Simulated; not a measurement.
# Se2Na2Y2, Hartree-Fock: a self-consistent calculation at fixed positions

Program: an electronic-structure code (development build), plane waves with its own PAW datasets. The cell is a known structure type with other elements put in, at an estimated volume. It was generated, and needn't be a real material.

## Input

Lengths are in Å, energies in eV and positions fractional. Keys for the starting density, mixing and convergence are left out.

```yaml
crystal:
  lattice:
    - [4.59447, 0.0, 0.0]
    - [0.0, 4.59447, 0.0]
    - [0.0, 0.0, 7.48686]
  atoms:
    - { symbol: Se, position: [0.25, 0.25, 0.21] }
    - { symbol: Se, position: [0.75, 0.75, 0.79] }
    - { symbol: Na, position: [0.75, 0.25, 0.0] }
    - { symbol: Na, position: [0.25, 0.75, 0.0] }
    - { symbol: "Y", position: [0.25, 0.25, 0.65] }
    - { symbol: "Y", position: [0.75, 0.75, 0.35] }
kpoints:
  mp_grid: { grid: [2, 2, 1], shift: [0, 0, 0] }
magnetization:
  spin_polarized: false
scf:
  occupations: { method: fermi_dirac, width: 0.0364 }
hamiltonian:
  pseudopotentials: { kind: paw }
  xc: hf
basis:
  ecutwfc: 420
```

## Result

The hybrid ran on the mesh above. Its free energy and density were then corrected to a 4×4×3 mesh, by adding the change that a PBE run showed between the two meshes.

- Free energy: -21426.1111 eV per cell, -3571.0185 eV per atom (its zero depends on the PAW datasets)
- Valence electrons: 72
- k-points at the start of the run: 3
- Spin: not polarised

Electrons near each atom are the smooth valence density's integral over a sphere (radii in Å: Se 1.40, Na 1.40, Y 1.40). The spheres may overlap, only waves up to 11 Å⁻¹ are summed, and the values aren't ionic charges.

| Atom | Electrons |
|---|---|
| Se 1 | 15.14 |
| Se 2 | 15.14 |
| Na 3 | 8.47 |
| Na 4 | 8.47 |
| Y 5 | 8.53 |
| Y 6 | 8.53 |

Long-wave Fourier components of the smooth valence density, as its integral over the cell times exp(-iG·r), in electrons:

| h k l | d, Å | Re | Im |
|---|---|---|---|
| 0 0 1 | 7.487 | 12.8 | 0.00 |
| 0 1 1 | 3.916 | -14.2 | 0.00 |
| 0 1 -1 | 3.916 | 14.2 | 0.00 |
| 1 0 1 | 3.916 | -14.2 | 0.00 |
| 1 0 -1 | 3.916 | 14.2 | 0.00 |
| 0 0 2 | 3.743 | -10.4 | 0.00 |
| 1 1 0 | 3.249 | -19.8 | 0.00 |
| 1 -1 0 | 3.249 | 19.8 | 0.00 |
| 1 1 1 | 2.980 | 13.4 | 0.00 |
| 1 1 -1 | 2.980 | 13.4 | 0.00 |
| 1 -1 1 | 2.980 | -13.4 | 0.00 |
| 1 -1 -1 | 2.980 | -13.4 | 0.00 |
| 0 1 2 | 2.902 | -20.2 | 0.00 |
| 0 1 -2 | 2.902 | 20.2 | 0.00 |

This state isn't known to be the ground state.
